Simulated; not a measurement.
# Re2Br8C4Li2, r2SCAN: a self-consistent calculation at fixed positions

Program: an electronic-structure code (development build), plane waves with its own PAW datasets. The cell is a known structure type with other elements put in, at an estimated volume. It was generated, and needn't be a real material.

## Input

Lengths are in Å, energies in eV and positions fractional. Keys for the starting density, mixing and convergence are left out.

```yaml
crystal:
  lattice:
    - [6.029109, 0.0, 0.0]
    - [0.0, 6.029109, 0.0]
    - [0.0, 0.0, 11.326103]
  atoms:
    - { symbol: Re, position: [0.0, 0.5, 0.77478] }
    - { symbol: Re, position: [0.5, 0.0, 0.22522] }
    - { symbol: Br, position: [0.2239, 0.2761, 0.2565] }
    - { symbol: Br, position: [0.2761, 0.7761, 0.7435] }
    - { symbol: Br, position: [0.7761, 0.7239, 0.2565] }
    - { symbol: Br, position: [0.7239, 0.2239, 0.7435] }
    - { symbol: Br, position: [0.1851, 0.3149, 0.5975] }
    - { symbol: Br, position: [0.3149, 0.8149, 0.4025] }
    - { symbol: Br, position: [0.8149, 0.6851, 0.5975] }
    - { symbol: Br, position: [0.6851, 0.1851, 0.4025] }
    - { symbol: C, position: [0.1926, 0.3074, 0.896] }
    - { symbol: C, position: [0.3074, 0.8074, 0.104] }
    - { symbol: C, position: [0.8074, 0.6926, 0.896] }
    - { symbol: C, position: [0.6926, 0.1926, 0.104] }
    - { symbol: Li, position: [0.0, 0.5, 0.4148] }
    - { symbol: Li, position: [0.5, 0.0, 0.5852] }
kpoints:
  mp_grid: { grid: [3, 3, 2], shift: [0.0, 0.0, 0.5] }
magnetization:
  spin_polarized: false
scf:
  occupations: { method: fermi_dirac }
  lower_state_search: "off"
hamiltonian:
  pseudopotentials: { kind: paw }
  xc: r2scan
basis:
  ecutwfc: 500
```

## Result

- Free energy: -45506.9203 eV per cell, -2844.1825 eV per atom (its zero depends on the PAW datasets)
- Energy extrapolated to zero smearing: -45506.6154 eV per cell
- Valence electrons: 108
- k-points at the start of the run: 3
- Spin: not polarised

Electrons near each atom are the smooth valence density's integral over a sphere (radii in Å: Re 1.40, Br 1.40, C 1.06, Li 1.40). The spheres may overlap, only waves up to 11 Å⁻¹ are summed, and the values aren't ionic charges.

| Atom | Electrons |
|---|---|
| Re 1 | 13.75 |
| Re 2 | 13.75 |
| Br 3 | 6.15 |
| Br 4 | 6.15 |
| Br 5 | 6.15 |
| Br 6 | 6.15 |
| Br 7 | 6.18 |
| Br 8 | 6.18 |
| Br 9 | 6.18 |
| Br 10 | 6.18 |
| C 11 | 3.08 |
| C 12 | 3.08 |
| C 13 | 3.08 |
| C 14 | 3.08 |
| Li 15 | 2.68 |
| Li 16 | 2.68 |

Long-wave Fourier components of the smooth valence density, as its integral over the cell times exp(-iG·r), in electrons:

| h k l | d, Å | Re | Im |
|---|---|---|---|
| 0 0 1 | 11.326 | -10.8 | 0.00 |
| 0 0 2 | 5.663 | -31.5 | 0.00 |
| 0 1 1 | 5.322 | 0.00 | -25.6 |
| 0 1 -1 | 5.322 | 0.00 | 25.6 |
| 1 0 1 | 5.322 | 0.00 | 25.6 |
| 1 0 -1 | 5.322 | 0.00 | -25.6 |
| 1 1 0 | 4.263 | -30.4 | 0.00 |
| 1 -1 0 | 4.263 | -30.4 | 0.00 |
| 0 1 2 | 4.128 | 0.00 | -7.73 |
| 0 1 -2 | 4.128 | 0.00 | 7.73 |
| 1 0 2 | 4.128 | 0.00 | 7.73 |
| 1 0 -2 | 4.128 | 0.00 | -7.73 |
| 1 1 1 | 3.990 | 1.24 | 2.12 |
| 1 1 -1 | 3.990 | 1.24 | -2.12 |

This state isn't known to be the ground state.
